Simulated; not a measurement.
# CsHgCl3, PBE: a self-consistent calculation at fixed positions

Program: an electronic-structure code (development build), plane waves with its own PAW datasets. The cell is disordered. It was generated, and needn't be a real material.

## Input

Lengths are in Å, energies in eV and positions fractional. Keys for the starting density, mixing and convergence are left out.

```yaml
crystal:
  lattice:
    - [6.414455, -0.63599, 0.19504]
    - [-0.177853, 5.601953, 0.29899]
    - [0.01057, 0.594342, 5.196095]
  atoms:
    - { symbol: Cs, position: [0.601575, 0.442674, 0.763704] }
    - { symbol: Hg, position: [0.01721, 0.69289, 0.18989] }
    - { symbol: Cl, position: [0.436605, 0.891813, 0.247388] }
    - { symbol: Cl, position: [0.818834, 0.085414, 0.329526] }
    - { symbol: Cl, position: [0.219598, 0.259065, 0.308806] }
kpoints:
  mp_grid: { grid: [3, 4, 4], shift: [0.5, 0.5, 0.5] }
magnetization:
  spin_polarized: false
scf:
  occupations: { method: gaussian, width: 0.0415 }
  lower_state_search: "off"
hamiltonian:
  pseudopotentials: { kind: paw }
  xc: pbe
basis:
  ecutwfc: 420
```

## Result

- Free energy: -22725.5655 eV per cell, -4545.1131 eV per atom (its zero depends on the PAW datasets)
- Energy extrapolated to zero smearing: -22725.5655 eV per cell
- Valence electrons: 50
- k-points at the start of the run: 24
- Spin: not polarised

Electrons near each atom are the smooth valence density's integral over a sphere (radii in Å: Cs 1.40, Hg 1.40, Cl 1.28). The spheres may overlap, only waves up to 11 Å⁻¹ are summed, and the values aren't ionic charges.

| Atom | Electrons |
|---|---|
| Cs 1 | 6.67 |
| Hg 2 | 18.42 |
| Cl 3 | 6.09 |
| Cl 4 | 6.07 |
| Cl 5 | 6.11 |

Long-wave Fourier components of the smooth valence density, as its integral over the cell times exp(-iG·r), in electrons:

| h k l | d, Å | Re | Im |
|---|---|---|---|
| 1 0 0 | 6.390 | 10.3 | -0.79 |
| 0 1 0 | 5.485 | -2.69 | 8.71 |
| 0 0 1 | 5.152 | 2.10 | -25.4 |
| 1 -1 0 | 4.468 | -4.75 | -10.7 |
| 0 1 1 | 4.122 | 7.17 | 1.55 |
| 1 0 1 | 4.098 | -2.95 | -16.9 |
| 1 0 -1 | 3.929 | 10.5 | 14.9 |
| 1 1 0 | 3.911 | -2.36 | 11.1 |
| 1 -1 -1 | 3.573 | -1.14 | -16.1 |
| 0 1 -1 | 3.472 | -14.0 | 12.4 |
| 1 1 1 | 3.364 | 10.1 | 13.2 |
| 1 -1 1 | 3.207 | -6.10 | 1.18 |
| 2 0 0 | 3.195 | 10.4 | -1.80 |
| 2 -1 0 | 2.937 | -4.83 | -9.12 |

This state isn't known to be the ground state.
